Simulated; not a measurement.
# Se4Y4F4, LDA: a self-consistent calculation at fixed positions

Program: an electronic-structure code (development build), plane waves with its own PAW datasets. The cell is a known structure type with other elements put in, at an estimated volume, with no exact symmetry. It was generated, and needn't be a real material.

## Input

Lengths are in Å, energies in eV and positions fractional. Keys for the starting density, mixing and convergence are left out.

```yaml
crystal:
  lattice:
    - [9.98625418, 0.1282421, -0.01791481]
    - [0.08169125, 6.42950478, -0.1027916]
    - [-0.00737458, -0.06642194, 4.01957564]
  atoms:
    - { symbol: Se, position: [0.398094, 0.245867, 0.252587] }
    - { symbol: Se, position: [0.570479, 0.750185, 0.765008] }
    - { symbol: Se, position: [0.906777, 0.270486, 0.278178] }
    - { symbol: Se, position: [0.105329, 0.716474, 0.771909] }
    - { symbol: "Y", position: [0.152384, 0.031913, 0.267969] }
    - { symbol: "Y", position: [0.847838, 0.984645, 0.767106] }
    - { symbol: "Y", position: [0.645083, 0.43791, 0.24188] }
    - { symbol: "Y", position: [0.33993, 0.51008, 0.735968] }
    - { symbol: F, position: [0.460738, 0.079299, 0.733904] }
    - { symbol: F, position: [0.536755, 0.883095, 0.241284] }
    - { symbol: F, position: [0.981003, 0.395998, 0.757948] }
    - { symbol: F, position: [0.026809, 0.584477, 0.23021] }
kpoints:
  mp_grid: { grid: [2, 3, 5], shift: [0.5, 0.0, 0.0] }
magnetization:
  spin_polarized: false
scf:
  occupations: { method: fermi_dirac, width: 0.0278 }
  lower_state_search: "off"
hamiltonian:
  pseudopotentials: { kind: paw }
  xc: lda
basis:
  ecutwfc: 420
```

## Result

- Free energy: -39693.0138 eV per cell, -3307.7511 eV per atom (its zero depends on the PAW datasets)
- Energy extrapolated to zero smearing: -39693.0110 eV per cell
- Valence electrons: 136
- k-points at the start of the run: 15
- Spin: not polarised

Electrons near each atom are the smooth valence density's integral over a sphere (radii in Å: Se 1.40, Y 1.40, F 0.96). The spheres may overlap, only waves up to 11 Å⁻¹ are summed, and the values aren't ionic charges.

| Atom | Electrons |
|---|---|
| Se 1 | 15.21 |
| Se 2 | 15.05 |
| Se 3 | 15.13 |
| Se 4 | 15.07 |
| Y 5 | 8.80 |
| Y 6 | 8.78 |
| Y 7 | 8.83 |
| Y 8 | 9.00 |
| F 9 | 6.64 |
| F 10 | 6.65 |
| F 11 | 6.64 |
| F 12 | 6.64 |

Long-wave Fourier components of the smooth valence density, as its integral over the cell times exp(-iG·r), in electrons:

| h k l | d, Å | Re | Im |
|---|---|---|---|
| 1 0 0 | 9.984 | -1.05 | -4.59 |
| 0 1 0 | 6.425 | -4.40 | -3.37 |
| 1 1 0 | 5.467 | -4.47 | -1.25 |
| 1 -1 0 | 5.342 | -8.66 | 4.56 |
| 2 0 0 | 4.992 | 34.7 | 1.03 |
| 0 0 1 | 4.018 | 0.98 | 0.02 |
| 2 1 0 | 3.992 | 44.2 | 6.25 |
| 2 -1 0 | 3.894 | -48.0 | -1.07 |
| 1 0 -1 | 3.731 | -2.74 | 1.51 |
| 1 0 1 | 3.724 | 2.86 | -0.70 |
| 0 1 -1 | 3.458 | 37.1 | 6.19 |
| 0 1 1 | 3.358 | -38.4 | 5.06 |
| 3 0 0 | 3.328 | -3.96 | 1.76 |
| 1 1 -1 | 3.284 | 14.0 | 1.67 |

This state isn't known to be the ground state.
